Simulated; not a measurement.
# Tb2Cu2Si2, PBE: a self-consistent calculation at fixed positions

Program: an electronic-structure code (development build), plane waves with its own PAW datasets. The cell is a known structure type with other elements put in, at an estimated volume. It was generated, and needn't be a real material.

## Input

Lengths are in Å, energies in eV and positions fractional. Keys for the starting density, mixing and convergence are left out.

```yaml
crystal:
  lattice:
    - [4.143904, 0.0, 0.0]
    - [-2.071952, 3.588727, 0.0]
    - [0.0, 0.0, 7.922483]
  atoms:
    - { symbol: Tb, position: [0.0, 0.0, 0.0] }
    - { symbol: Tb, position: [0.0, 0.0, 0.5] }
    - { symbol: Cu, position: [0.3333, 0.6667, 0.25] }
    - { symbol: Cu, position: [0.6666, 0.3333, 0.75] }
    - { symbol: Si, position: [0.3333, 0.6667, 0.75] }
    - { symbol: Si, position: [0.6666, 0.3333, 0.25] }
kpoints:
  mp_grid: { grid: [5, 5, 3], shift: [0.0, 0.0, 0.5] }
magnetization:
  spin_polarized: false
scf:
  occupations: { method: cold, width: 0.0624 }
  lower_state_search: "off"
hamiltonian:
  pseudopotentials: { kind: paw }
  xc: pbe
basis:
  ecutwfc: 420
```

## Result

- Free energy: -34402.0629 eV per cell, -5733.6771 eV per atom (its zero depends on the PAW datasets)
- Energy extrapolated to zero smearing: -34402.0595 eV per cell
- Valence electrons: 84
- k-points at the start of the run: 18
- Spin: not polarised

Electrons near each atom are the smooth valence density's integral over a sphere (radii in Å: Tb 1.40, Cu 1.40, Si 1.40). The spheres may overlap, only waves up to 11 Å⁻¹ are summed, and the values aren't ionic charges.

| Atom | Electrons |
|---|---|
| Tb 1 | 16.87 |
| Tb 2 | 16.87 |
| Cu 3 | 18.74 |
| Cu 4 | 18.74 |
| Si 5 | 3.40 |
| Si 6 | 3.40 |

Long-wave Fourier components of the smooth valence density, as its integral over the cell times exp(-iG·r), in electrons:

| h k l | d, Å | Re | Im |
|---|---|---|---|
| 0 0 2 | 3.961 | -8.47 | 0.00 |
| 0 1 0 | 3.589 | 8.94 | 0.00 |
| 1 0 0 | 3.589 | 8.92 | -0.01 |
| 1 -1 0 | 3.589 | 8.92 | -0.01 |
| 0 1 1 | 3.269 | 23.7 | 0.00 |
| 0 1 -1 | 3.269 | -23.7 | 0.00 |
| 1 0 1 | 3.269 | -23.7 | -0.01 |
| 1 0 -1 | 3.269 | 23.7 | 0.01 |
| 1 -1 1 | 3.269 | 23.7 | 0.01 |
| 1 -1 -1 | 3.269 | -23.7 | -0.01 |
| 0 1 2 | 2.660 | 35.4 | 0.00 |
| 0 1 -2 | 2.660 | 35.4 | 0.00 |
| 1 0 2 | 2.660 | 35.4 | 0.00 |
| 1 0 -2 | 2.660 | 35.4 | 0.00 |

This state isn't known to be the ground state.
